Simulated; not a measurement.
# Hg6Os2, a composed functional: a self-consistent calculation at fixed positions

Program: an electronic-structure code (development build), plane waves with its own PAW datasets. The cell is a known structure type with other elements put in, then strained and with its atoms displaced. It was generated, and needn't be a real material.

## Input

Lengths are in Å, energies in eV and positions fractional. Keys for the starting density, mixing and convergence are left out.

```yaml
crystal:
  lattice:
    - [5.740449, 0.03625, 0.013614]
    - [0.03625, 5.741904, -0.009468]
    - [0.013614, -0.009468, 5.708102]
  atoms:
    - { symbol: Hg, position: [0.273751, 0.968759, 0.485457] }
    - { symbol: Hg, position: [0.496666, 0.745976, 0.017115] }
    - { symbol: Hg, position: [0.759866, 0.004686, 0.484673] }
    - { symbol: Hg, position: [0.497334, 0.216818, 0.029893] }
    - { symbol: Hg, position: [0.010558, 0.492658, 0.762295] }
    - { symbol: Hg, position: [0.976884, 0.517119, 0.260174] }
    - { symbol: Os, position: [0.005187, 0.020105, 0.022509] }
    - { symbol: Os, position: [0.466204, 0.504775, 0.518641] }
kpoints:
  mp_grid: { grid: [2, 2, 2], shift: [0, 0, 0] }
magnetization:
  spin_polarized: false
scf:
  occupations: { method: fermi_dirac }
hamiltonian:
  pseudopotentials: { kind: paw }
  xc:
    exchange: pbe
    correlation: pbe
    exx: { coeff: 0.242, omega: 0.191 }
basis:
  ecutwfc: 420
```

## Result

The hybrid ran on the mesh above. Its free energy and density were then corrected to a 3×3×3 mesh, by adding the change that a PBE run showed between the two meshes.

- Free energy: -105661.4336 eV per cell, -13207.6792 eV per atom (its zero depends on the PAW datasets)
- Valence electrons: 152
- k-points at the start of the run: 8
- Spin: not polarised

Electrons near each atom are the smooth valence density's integral over a sphere (radii in Å: Hg 1.40, Os 1.40). The spheres may overlap, only waves up to 11 Å⁻¹ are summed, and the values aren't ionic charges.

| Atom | Electrons |
|---|---|
| Hg 1 | 18.54 |
| Hg 2 | 18.51 |
| Hg 3 | 18.50 |
| Hg 4 | 18.52 |
| Hg 5 | 18.50 |
| Hg 6 | 18.50 |
| Os 7 | 14.37 |
| Os 8 | 14.37 |

Long-wave Fourier components of the smooth valence density, as its integral over the cell times exp(-iG·r), in electrons:

| h k l | d, Å | Re | Im |
|---|---|---|---|
| 0 1 0 | 5.742 | 2.84 | 3.00 |
| 1 0 0 | 5.740 | -1.44 | -2.46 |
| 0 0 1 | 5.708 | -0.06 | -8.69 |
| 1 1 0 | 4.085 | -8.20 | -0.43 |
| 1 0 1 | 4.057 | -2.39 | 2.87 |
| 0 1 -1 | 4.055 | -5.74 | 2.43 |
| 0 1 1 | 4.041 | -3.45 | -10.4 |
| 1 0 -1 | 4.038 | -9.25 | -0.53 |
| 1 -1 0 | 4.034 | -14.6 | 3.01 |
| 1 1 1 | 3.324 | -4.54 | -3.72 |
| 1 1 -1 | 3.321 | -4.24 | -3.79 |
| 1 -1 1 | 3.303 | -4.26 | -1.34 |
| 1 -1 -1 | 3.285 | 7.53 | -1.73 |
| 0 2 0 | 2.871 | 40.7 | -5.77 |

This state isn't known to be the ground state.
